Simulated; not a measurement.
# La2Os4, HSE06: a self-consistent calculation at fixed positions

Program: an electronic-structure code (development build), plane waves with its own PAW datasets. The cell matches entry 1537874 of the Crystallography Open Database, at 0.987 times its volume per atom.

## Input

Lengths are in Å, energies in eV and positions fractional. Keys for the starting density, mixing and convergence are left out.

```yaml
crystal:
  lattice:
    - [0.0, 3.85081873, 3.85081873]
    - [3.85081873, 0.0, 3.85081873]
    - [3.85081873, 3.85081873, 0.0]
  atoms:
    - { symbol: La, position: [0.0, 0.0, 0.0] }
    - { symbol: La, position: [0.25, 0.25, 0.25] }
    - { symbol: Os, position: [0.625, 0.625, 0.625], spin: 2.0 }
    - { symbol: Os, position: [0.125, 0.625, 0.625], spin: -2.0 }
    - { symbol: Os, position: [0.625, 0.625, 0.125], spin: 2.0 }
    - { symbol: Os, position: [0.625, 0.125, 0.625], spin: -2.0 }
kpoints:
  mp_grid: { grid: [4, 4, 4], shift: [0, 0, 0] }
magnetization:
  spin_polarized: true
scf:
  occupations: { method: fermi_dirac }
hamiltonian:
  pseudopotentials: { kind: paw }
  xc: hse06
basis:
  ecutwfc: 420
```

## Result

- Free energy: -58052.2703 eV per cell, -9675.3784 eV per atom (its zero depends on the PAW datasets)
- Energy extrapolated to zero smearing: -58052.1915 eV per cell
- Valence electrons: 86
- k-points at the start of the run: 18
- Spin: collinear
- Total spin moment of the cell: about 0.9 μB

Electrons near each atom are the smooth valence density's integral over a sphere (radii in Å: La 1.40, Os 1.40). The spheres may overlap, only waves up to 11 Å⁻¹ are summed, and the values aren't ionic charges. The spin moments are the program's own, from other spheres that don't overlap.

| Atom | Electrons | Spin moment, μB |
|---|---|---|
| La 1 | 8.37 | -0.03 |
| La 2 | 8.37 | -0.03 |
| Os 3 | 14.93 | 0.23 |
| Os 4 | 14.93 | 0.23 |
| Os 5 | 14.93 | 0.23 |
| Os 6 | 14.93 | 0.23 |

Long-wave Fourier components of the smooth valence density, as its integral over the cell times exp(-iG·r), in electrons:

| h k l | d, Å | Re | Im |
|---|---|---|---|
| 0 0 1 | 4.447 | -10.6 | 10.6 |
| 0 1 0 | 4.447 | -10.6 | 10.6 |
| 1 0 0 | 4.447 | -10.6 | 10.6 |
| 1 1 1 | 4.447 | -10.6 | -10.6 |
| 0 1 -1 | 2.723 | 6.44 | 0.00 |
| 1 0 -1 | 2.723 | 6.44 | 0.00 |
| 1 1 2 | 2.723 | 6.44 | 0.00 |
| 1 2 1 | 2.723 | 6.44 | 0.00 |
| 1 -1 0 | 2.723 | 6.44 | 0.00 |
| 2 1 1 | 2.723 | 6.44 | 0.00 |
| 0 1 2 | 2.322 | 11.5 | 11.5 |
| 0 2 1 | 2.322 | 11.5 | 11.5 |
| 1 0 2 | 2.322 | 11.5 | 11.5 |
| 1 1 -1 | 2.322 | 11.5 | -11.5 |

This state isn't known to be the ground state.
